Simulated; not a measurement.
# Zn8Nd4N4, r2SCAN: a self-consistent calculation at fixed positions

Program: an electronic-structure code (development build), plane waves with its own PAW datasets. The cell is a known structure type with other elements put in, at an estimated volume. It was generated, and needn't be a real material.

## Input

Lengths are in Å, energies in eV and positions fractional. Keys for the starting density, mixing and convergence are left out.

```yaml
crystal:
  lattice:
    - [5.969089, 0.0, 0.0]
    - [-2.984544, 5.169384, 0.0]
    - [0.0, 0.0, 10.107059]
  atoms:
    - { symbol: Zn, position: [0.3333, 0.6667, 0.25] }
    - { symbol: Zn, position: [0.6666, 0.3333, 0.75] }
    - { symbol: Zn, position: [0.5, 0.0, 0.0] }
    - { symbol: Zn, position: [0.5, 0.5, 0.5] }
    - { symbol: Zn, position: [0.0, 0.5, 0.0] }
    - { symbol: Zn, position: [0.5, 0.0, 0.5] }
    - { symbol: Zn, position: [0.5, 0.5, 0.0] }
    - { symbol: Zn, position: [0.0, 0.5, 0.5] }
    - { symbol: Nd, position: [0.0, 0.0, 0.0] }
    - { symbol: Nd, position: [0.0, 0.0, 0.5] }
    - { symbol: "N", position: [0.3333, 0.6667, 0.0625] }
    - { symbol: "N", position: [0.6666, 0.3333, 0.5625] }
    - { symbol: "N", position: [0.3333, 0.6667, 0.4375] }
    - { symbol: "N", position: [0.6667, 0.3334, 0.9375] }
    - { symbol: Nd, position: [0.3333, 0.6667, 0.75] }
    - { symbol: Nd, position: [0.6666, 0.3333, 0.25] }
kpoints:
  mp_grid: { grid: [4, 4, 2], shift: [0.0, 0.0, 0.0] }
magnetization:
  spin_polarized: false
scf:
  occupations: { method: fermi_dirac }
  lower_state_search: standard
hamiltonian:
  pseudopotentials: { kind: paw }
  xc: r2scan
basis:
  ecutwfc: 500
```

## Result

- Free energy: -57506.0613 eV per cell, -3594.1288 eV per atom (its zero depends on the PAW datasets)
- Energy extrapolated to zero smearing: -57505.1988 eV per cell
- Valence electrons: 172
- k-points at the start of the run: 20
- Spin: not polarised

Electrons near each atom are the smooth valence density's integral over a sphere (radii in Å: Zn 1.40, Nd 1.40, N 1.02). The spheres may overlap, only waves up to 11 Å⁻¹ are summed, and the values aren't ionic charges.

| Atom | Electrons |
|---|---|
| Zn 1 | 11.67 |
| Zn 2 | 11.67 |
| Zn 3 | 12.16 |
| Zn 4 | 12.16 |
| Zn 5 | 12.16 |
| Zn 6 | 12.16 |
| Zn 7 | 12.16 |
| Zn 8 | 12.16 |
| Nd 9 | 11.59 |
| Nd 10 | 11.59 |
| N 11 | 5.07 |
| N 12 | 5.07 |
| N 13 | 5.07 |
| N 14 | 5.07 |
| Nd 15 | 11.53 |
| Nd 16 | 11.53 |

Long-wave Fourier components of the smooth valence density, as its integral over the cell times exp(-iG·r), in electrons:

| h k l | d, Å | Re | Im |
|---|---|---|---|
| 0 1 0 | 5.169 | -29.6 | 0.00 |
| 1 0 0 | 5.169 | -29.6 | -0.01 |
| 1 -1 0 | 5.169 | -29.6 | -0.01 |
| 0 0 2 | 5.053 | 53.7 | 0.00 |
| 0 1 1 | 4.602 | 6.25 | 0.00 |
| 0 1 -1 | 4.602 | -6.26 | 0.00 |
| 1 0 1 | 4.602 | -6.24 | 0.00 |
| 1 0 -1 | 4.602 | 6.26 | 0.00 |
| 1 -1 1 | 4.602 | 6.24 | 0.00 |
| 1 -1 -1 | 4.602 | -6.26 | 0.00 |
| 0 1 2 | 3.614 | 9.27 | 0.00 |
| 0 1 -2 | 3.614 | 9.28 | 0.00 |
| 1 0 2 | 3.614 | 9.28 | 0.01 |
| 1 0 -2 | 3.614 | 9.28 | 0.00 |

This state isn't known to be the ground state.
